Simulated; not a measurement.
# TaTi3, PBEsol: a self-consistent calculation at fixed positions

Program: an electronic-structure code (development build), plane waves with its own PAW datasets. The cell is a known structure type with other elements put in, at an estimated volume. It was generated, and needn't be a real material.

## Input

Lengths are in Å, energies in eV and positions fractional. Keys for the starting density, mixing and convergence are left out.

```yaml
crystal:
  lattice:
    - [3.972602, 0.0, 0.0]
    - [0.0, 3.972602, 0.0]
    - [0.0, 0.0, 3.972602]
  atoms:
    - { symbol: Ta, position: [0.0, 0.0, 0.0] }
    - { symbol: Ti, position: [0.0, 0.5, 0.5] }
    - { symbol: Ti, position: [0.5, 0.0, 0.5] }
    - { symbol: Ti, position: [0.5, 0.5, 0.0] }
kpoints:
  mp_grid: { grid: [5, 5, 5], shift: [0.5, 0.5, 0.5] }
magnetization:
  spin_polarized: false
scf:
  occupations: { method: fermi_dirac }
  lower_state_search: "off"
hamiltonian:
  pseudopotentials: { kind: paw }
  xc: pbesol
basis:
  ecutwfc: 420
```

## Result

- Free energy: -17227.7263 eV per cell, -4306.9316 eV per atom (its zero depends on the PAW datasets)
- Energy extrapolated to zero smearing: -17227.6363 eV per cell
- Valence electrons: 49
- k-points at the start of the run: 10
- Spin: not polarised

Electrons near each atom are the smooth valence density's integral over a sphere (radii in Å: Ta 1.40, Ti 1.40). The spheres may overlap, only waves up to 11 Å⁻¹ are summed, and the values aren't ionic charges.

| Atom | Electrons |
|---|---|
| Ta 1 | 11.49 |
| Ti 2 | 11.25 |
| Ti 3 | 11.25 |
| Ti 4 | 11.25 |

Long-wave Fourier components of the smooth valence density, as its integral over the cell times exp(-iG·r), in electrons:

| h k l | d, Å | Re | Im |
|---|---|---|---|
| 0 0 1 | 3.973 | -0.19 | 0.00 |
| 0 1 0 | 3.973 | -0.19 | 0.00 |
| 1 0 0 | 3.973 | -0.19 | 0.00 |
| 0 1 1 | 2.809 | -0.85 | 0.00 |
| 0 1 -1 | 2.809 | -0.85 | 0.00 |
| 1 0 1 | 2.809 | -0.85 | 0.00 |
| 1 0 -1 | 2.809 | -0.85 | 0.00 |
| 1 1 0 | 2.809 | -0.85 | 0.00 |
| 1 -1 0 | 2.809 | -0.85 | 0.00 |
| 1 1 1 | 2.294 | 21.4 | 0.00 |
| 1 1 -1 | 2.294 | 21.4 | 0.00 |
| 1 -1 1 | 2.294 | 21.4 | 0.00 |
| 1 -1 -1 | 2.294 | 21.4 | 0.00 |
| 0 0 2 | 1.986 | 17.7 | 0.00 |

This state isn't known to be the ground state.
